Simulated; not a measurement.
# Ga2SiMn3Ho3, PBE: a self-consistent calculation at fixed positions

Program: an electronic-structure code (development build), plane waves with its own PAW datasets. The cell matches entry 1532928 of the Crystallography Open Database, at 1.028 times its volume per atom.

## Input

Lengths are in Å, energies in eV and positions fractional. Keys for the starting density, mixing and convergence are left out.

```yaml
crystal:
  lattice:
    - [3.504336, 6.069687, 0.0]
    - [-3.504336, 6.069687, 0.0]
    - [0.0, 0.0, 4.278479]
  atoms:
    - { symbol: Ga, position: [0.3333, 0.3334, 0.0] }
    - { symbol: Ga, position: [0.6667, 0.6666, 0.0] }
    - { symbol: Si, position: [0.0, 0.0, 0.5] }
    - { symbol: Mn, position: [0.237, 0.763, 0.0] }
    - { symbol: Mn, position: [0.763, 0.0, 0.0] }
    - { symbol: Mn, position: [0.0, 0.237, 0.0] }
    - { symbol: Ho, position: [0.567, 0.433, 0.5] }
    - { symbol: Ho, position: [0.433, 0.0, 0.5] }
    - { symbol: Ho, position: [0.0, 0.567, 0.5] }
kpoints:
  mp_grid: { grid: [3, 3, 4], shift: [0.0, 0.0, 0.0] }
magnetization:
  spin_polarized: false
scf:
  occupations: { method: fermi_dirac }
  lower_state_search: "off"
hamiltonian:
  pseudopotentials: { kind: paw }
  xc: pbe
basis:
  ecutwfc: 420
```

## Result

- Free energy: -53848.8020 eV per cell, -5983.2002 eV per atom (its zero depends on the PAW datasets)
- Energy extrapolated to zero smearing: -53847.6406 eV per cell
- Valence electrons: 138
- k-points at the start of the run: 12
- Spin: not polarised

Electrons near each atom are the smooth valence density's integral over a sphere (radii in Å: Ga 1.40, Si 1.40, Mn 1.40, Ho 1.40). The spheres may overlap, only waves up to 11 Å⁻¹ are summed, and the values aren't ionic charges.

| Atom | Electrons |
|---|---|
| Ga 1 | 12.16 |
| Ga 2 | 12.16 |
| Si 3 | 3.19 |
| Mn 4 | 14.20 |
| Mn 5 | 14.20 |
| Mn 6 | 14.20 |
| Ho 7 | 18.95 |
| Ho 8 | 18.95 |
| Ho 9 | 18.95 |

Long-wave Fourier components of the smooth valence density, as its integral over the cell times exp(-iG·r), in electrons:

| h k l | d, Å | Re | Im |
|---|---|---|---|
| 0 1 0 | 6.070 | -8.21 | 0.00 |
| 1 0 0 | 6.070 | -8.20 | 0.00 |
| 1 1 0 | 6.070 | -8.20 | 0.00 |
| 0 0 1 | 4.279 | 6.97 | 0.00 |
| 1 2 0 | 3.504 | -5.42 | -2.58 |
| 1 -1 0 | 3.504 | -5.42 | -2.58 |
| 2 1 0 | 3.504 | -5.42 | 2.58 |
| 0 1 1 | 3.497 | 14.0 | 0.00 |
| 0 1 -1 | 3.497 | 14.0 | 0.00 |
| 1 0 1 | 3.497 | 14.1 | 0.00 |
| 1 0 -1 | 3.497 | 14.1 | 0.00 |
| 1 1 1 | 3.497 | 14.1 | 0.00 |
| 1 1 -1 | 3.497 | 14.1 | 0.00 |
| 0 2 0 | 3.035 | 13.6 | 0.00 |

This state isn't known to be the ground state.
